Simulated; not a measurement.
# I2O2Cl2, revPBE0: a self-consistent calculation at fixed positions

Program: an electronic-structure code (development build), plane waves with its own PAW datasets. The cell is strained, with displaced atoms. It was generated, and needn't be a real material.

## Input

Lengths are in Å, energies in eV and positions fractional. Keys for the starting density, mixing and convergence are left out.

```yaml
crystal:
  lattice:
    - [4.090901, -0.000532, -0.005307]
    - [-0.000461, 3.541248, 0.021617]
    - [-0.01055, 0.049579, 8.155721]
  atoms:
    - { symbol: I, position: [0.018742, 0.51742, 0.118777] }
    - { symbol: I, position: [0.506206, 0.962673, 0.87477] }
    - { symbol: O, position: [0.994956, 0.995685, 0.967785] }
    - { symbol: O, position: [0.501713, 0.516891, 0.033146] }
    - { symbol: Cl, position: [0.993332, 0.978806, 0.351113] }
    - { symbol: Cl, position: [0.518154, 0.485509, 0.666624] }
kpoints:
  mp_grid: { grid: [3, 3, 1], shift: [0, 0, 0] }
magnetization:
  spin_polarized: false
scf:
  occupations: { method: gaussian, width: 0.0298 }
hamiltonian:
  pseudopotentials: { kind: paw }
  xc: revpbe0
basis:
  ecutwfc: 420
```

## Result

The hybrid ran on the mesh above. Its free energy and density were then corrected to a 5×5×3 mesh, by adding the change that a revPBE run showed between the two meshes.

- Free energy: -18331.2671 eV per cell, -3055.2112 eV per atom (its zero depends on the PAW datasets)
- Valence electrons: 60
- k-points at the start of the run: 5
- Spin: not polarised

Electrons near each atom are the smooth valence density's integral over a sphere (radii in Å: I 1.40, O 0.95, Cl 1.28). The spheres may overlap, only waves up to 11 Å⁻¹ are summed, and the values aren't ionic charges.

| Atom | Electrons |
|---|---|
| I 1 | 15.21 |
| I 2 | 15.30 |
| O 3 | 5.75 |
| O 4 | 5.77 |
| Cl 5 | 6.25 |
| Cl 6 | 6.32 |

Long-wave Fourier components of the smooth valence density, as its integral over the cell times exp(-iG·r), in electrons:

| h k l | d, Å | Re | Im |
|---|---|---|---|
| 0 0 1 | 8.155 | 26.5 | 0.79 |
| 1 0 0 | 4.091 | -0.02 | 0.00 |
| 0 0 2 | 4.078 | 6.40 | 0.50 |
| 1 0 -1 | 3.660 | 1.40 | 20.4 |
| 1 0 1 | 3.653 | -1.73 | -22.0 |
| 0 1 0 | 3.541 | -0.20 | 4.65 |
| 0 1 1 | 3.263 | -0.94 | 13.0 |
| 0 1 -1 | 3.234 | -0.60 | -6.88 |
| 1 0 -2 | 2.892 | 2.81 | 9.62 |
| 1 0 2 | 2.884 | 0.11 | -9.89 |
| 0 0 3 | 2.718 | 0.52 | -1.80 |
| 0 1 2 | 2.690 | -1.69 | 27.0 |
| 1 -1 0 | 2.678 | -3.85 | 2.05 |
| 1 1 0 | 2.677 | -3.77 | 0.49 |

This state isn't known to be the ground state.
